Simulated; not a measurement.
# Pb3I4F4, PBE: a self-consistent calculation at fixed positions

Program: an electronic-structure code (development build), plane waves with its own PAW datasets. The cell is a crystal's, with a point defect. It was generated, and needn't be a real material.

## Input

Lengths are in Å, energies in eV and positions fractional. Keys for the starting density, mixing and convergence are left out.

```yaml
crystal:
  lattice:
    - [8.314626, -0.013296, -0.003158]
    - [-0.006648, 4.285876, -0.006054]
    - [-0.003279, -0.012572, 8.785027]
  atoms:
    - { symbol: Pb, position: [0.154656, 0.304741, 0.170563] }
    - { symbol: Pb, position: [0.635939, 0.288896, 0.168668] }
    - { symbol: Pb, position: [0.393264, 0.779958, 0.801774] }
    - { symbol: I, position: [0.130927, 0.25213, 0.681912] }
    - { symbol: I, position: [0.572641, 0.267068, 0.694806] }
    - { symbol: I, position: [0.333449, 0.763958, 0.380314] }
    - { symbol: I, position: [0.894317, 0.837691, 0.33647] }
    - { symbol: F, position: [0.399782, 0.241926, 0.958791] }
    - { symbol: F, position: [0.886735, 0.280247, 0.025151] }
    - { symbol: F, position: [0.117063, 0.77239, 0.999956] }
    - { symbol: F, position: [0.584919, 0.77139, 0.999215] }
kpoints:
  mp_grid: { grid: [2, 4, 2], shift: [0.5, 0.5, 0.5] }
magnetization:
  spin_polarized: false
scf:
  occupations: { method: fermi_dirac }
  lower_state_search: "off"
hamiltonian:
  pseudopotentials: { kind: paw }
  xc: pbe
basis:
  ecutwfc: 420
```

## Result

- Free energy: -69004.9944 eV per cell, -6273.1813 eV per atom (its zero depends on the PAW datasets)
- Energy extrapolated to zero smearing: -69004.8530 eV per cell
- Valence electrons: 138
- k-points at the start of the run: 8
- Spin: not polarised

Electrons near each atom are the smooth valence density's integral over a sphere (radii in Å: Pb 1.40, I 1.40, F 0.96). The spheres may overlap, only waves up to 11 Å⁻¹ are summed, and the values aren't ionic charges.

| Atom | Electrons |
|---|---|
| Pb 1 | 11.74 |
| Pb 2 | 11.70 |
| Pb 3 | 11.90 |
| I 4 | 14.96 |
| I 5 | 15.13 |
| I 6 | 15.08 |
| I 7 | 15.05 |
| F 8 | 6.66 |
| F 9 | 6.60 |
| F 10 | 6.60 |
| F 11 | 6.65 |

Long-wave Fourier components of the smooth valence density, as its integral over the cell times exp(-iG·r), in electrons:

| h k l | d, Å | Re | Im |
|---|---|---|---|
| 0 0 1 | 8.785 | 11.9 | -4.51 |
| 1 0 0 | 8.315 | -10.9 | -17.8 |
| 1 0 -1 | 6.041 | -15.0 | 21.8 |
| 1 0 1 | 6.037 | 5.81 | -14.2 |
| 0 0 2 | 4.393 | -18.0 | -3.05 |
| 0 1 0 | 4.286 | 3.37 | -10.8 |
| 2 0 0 | 4.157 | 7.31 | -7.71 |
| 1 0 -2 | 3.885 | -2.76 | 6.67 |
| 1 0 2 | 3.883 | 10.1 | -1.93 |
| 0 1 -1 | 3.856 | -20.9 | -9.20 |
| 0 1 1 | 3.848 | 11.5 | -11.3 |
| 1 -1 0 | 3.814 | -4.21 | 2.92 |
| 1 1 0 | 3.805 | 9.65 | -0.37 |
| 2 0 -1 | 3.759 | -7.23 | -24.6 |

This state isn't known to be the ground state.
